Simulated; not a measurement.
# Ba9KCd4Sb8F4, a composed functional: a self-consistent calculation at fixed positions

Program: an electronic-structure code (development build), plane waves with its own PAW datasets. The cell is a crystal's, with a point defect. It was generated, and needn't be a real material.

## Input

Lengths are in Å, energies in eV and positions fractional. Keys for the starting density, mixing and convergence are left out.

```yaml
crystal:
  lattice:
    - [-0.000902, 9.555433, -0.00204]
    - [8.360438, -2.389647, 0.000363]
    - [-0.334674, 2.390756, -8.74098]
  atoms:
    - { symbol: Ba, position: [0.010561, 0.35253, 0.301097] }
    - { symbol: Ba, position: [0.508973, 0.351062, 0.296727] }
    - { symbol: Ba, position: [0.484662, 0.645554, 0.700452] }
    - { symbol: Ba, position: [0.981187, 0.638056, 0.702041] }
    - { symbol: Ba, position: [0.154767, 0.953349, 0.343714] }
    - { symbol: Ba, position: [0.643312, 0.95049, 0.362667] }
    - { symbol: Ba, position: [0.34857, 0.054635, 0.655755] }
    - { symbol: Ba, position: [0.845084, 0.050751, 0.651276] }
    - { symbol: K, position: [0.999331, 0.994673, 0.994365] }
    - { symbol: Ba, position: [0.503788, 0.997963, 0.00019] }
    - { symbol: Cd, position: [0.136571, 0.397205, 0.878024] }
    - { symbol: Cd, position: [0.632341, 0.395939, 0.874468] }
    - { symbol: Cd, position: [0.365846, 0.589575, 0.112495] }
    - { symbol: Cd, position: [0.866176, 0.59705, 0.11932] }
    - { symbol: Sb, position: [0.18962, 0.720198, 0.988087] }
    - { symbol: Sb, position: [0.683541, 0.721315, 0.989983] }
    - { symbol: Sb, position: [0.317858, 0.283948, 0.009422] }
    - { symbol: Sb, position: [0.821023, 0.274148, 0.002793] }
    - { symbol: Sb, position: [0.198771, 0.350216, 0.567182] }
    - { symbol: Sb, position: [0.691093, 0.360988, 0.569876] }
    - { symbol: Sb, position: [0.300406, 0.646017, 0.430444] }
    - { symbol: Sb, position: [0.800414, 0.650955, 0.43868] }
    - { symbol: F, position: [0.06189, 0.938541, 0.690639] }
    - { symbol: F, position: [0.562949, 0.942743, 0.681762] }
    - { symbol: F, position: [0.429546, 0.053155, 0.317875] }
    - { symbol: F, position: [0.937078, 0.049165, 0.312956] }
kpoints:
  mp_grid: { grid: [2, 2, 2], shift: [0.0, 0.0, 0.5] }
magnetization:
  spin_polarized: false
scf:
  occupations: { method: fermi_dirac }
  lower_state_search: "off"
hamiltonian:
  pseudopotentials: { kind: paw }
  xc: { exchange: { rpw86: 0.43, pbe: 0.57 }, correlation: pbe }
basis:
  ecutwfc: 420
```

## Result

- Free energy: -143723.2567 eV per cell, -5527.8176 eV per atom (its zero depends on the PAW datasets)
- Energy extrapolated to zero smearing: -143723.0817 eV per cell
- Valence electrons: 327
- k-points at the start of the run: 4
- Spin: not polarised

Electrons near each atom are the smooth valence density's integral over a sphere (radii in Å: Ba 1.40, K 1.40, Cd 1.40, Sb 1.40, F 0.96). The spheres may overlap, only waves up to 11 Å⁻¹ are summed, and the values aren't ionic charges.

| Atom | Electrons |
|---|---|
| Ba 1 | 7.43 |
| Ba 2 | 7.45 |
| Ba 3 | 7.46 |
| Ba 4 | 7.44 |
| Ba 5 | 7.41 |
| Ba 6 | 7.41 |
| Ba 7 | 7.41 |
| Ba 8 | 7.41 |
| K 9 | 7.92 |
| Ba 10 | 7.47 |
| Cd 11 | 18.89 |
| Cd 12 | 18.90 |
| Cd 13 | 18.92 |
| Cd 14 | 18.84 |
| Sb 15 | 13.27 |
| Sb 16 | 13.26 |
| Sb 17 | 13.30 |
| Sb 18 | 13.26 |
| Sb 19 | 13.30 |
| Sb 20 | 13.33 |
| Sb 21 | 13.27 |
| Sb 22 | 13.30 |
| F 23 | 6.71 |
| F 24 | 6.73 |
| F 25 | 6.73 |
| F 26 | 6.71 |

Long-wave Fourier components of the smooth valence density, as its integral over the cell times exp(-iG·r), in electrons:

| h k l | d, Å | Re | Im |
|---|---|---|---|
| 1 0 0 | 8.907 | -2.14 | -1.09 |
| 0 0 1 | 8.741 | 35.7 | 3.52 |
| 0 1 0 | 8.354 | -51.8 | -1.32 |
| 1 0 1 | 7.179 | -1.13 | -2.00 |
| 1 -1 0 | 7.066 | 2.59 | 0.56 |
| 1 -1 1 | 6.229 | 0.14 | 1.72 |
| 0 1 -1 | 6.158 | -48.5 | -0.01 |
| 0 1 1 | 5.927 | -9.40 | -1.77 |
| 1 0 -1 | 5.591 | 2.64 | -0.78 |
| 1 1 0 | 5.436 | -0.32 | 1.58 |
| 1 -1 -1 | 4.972 | 0.63 | 2.40 |
| 1 1 1 | 4.898 | 3.10 | 2.36 |
| 2 -1 1 | 4.455 | -21.5 | -0.40 |
| 2 0 0 | 4.454 | -29.8 | 1.29 |

This state isn't known to be the ground state.
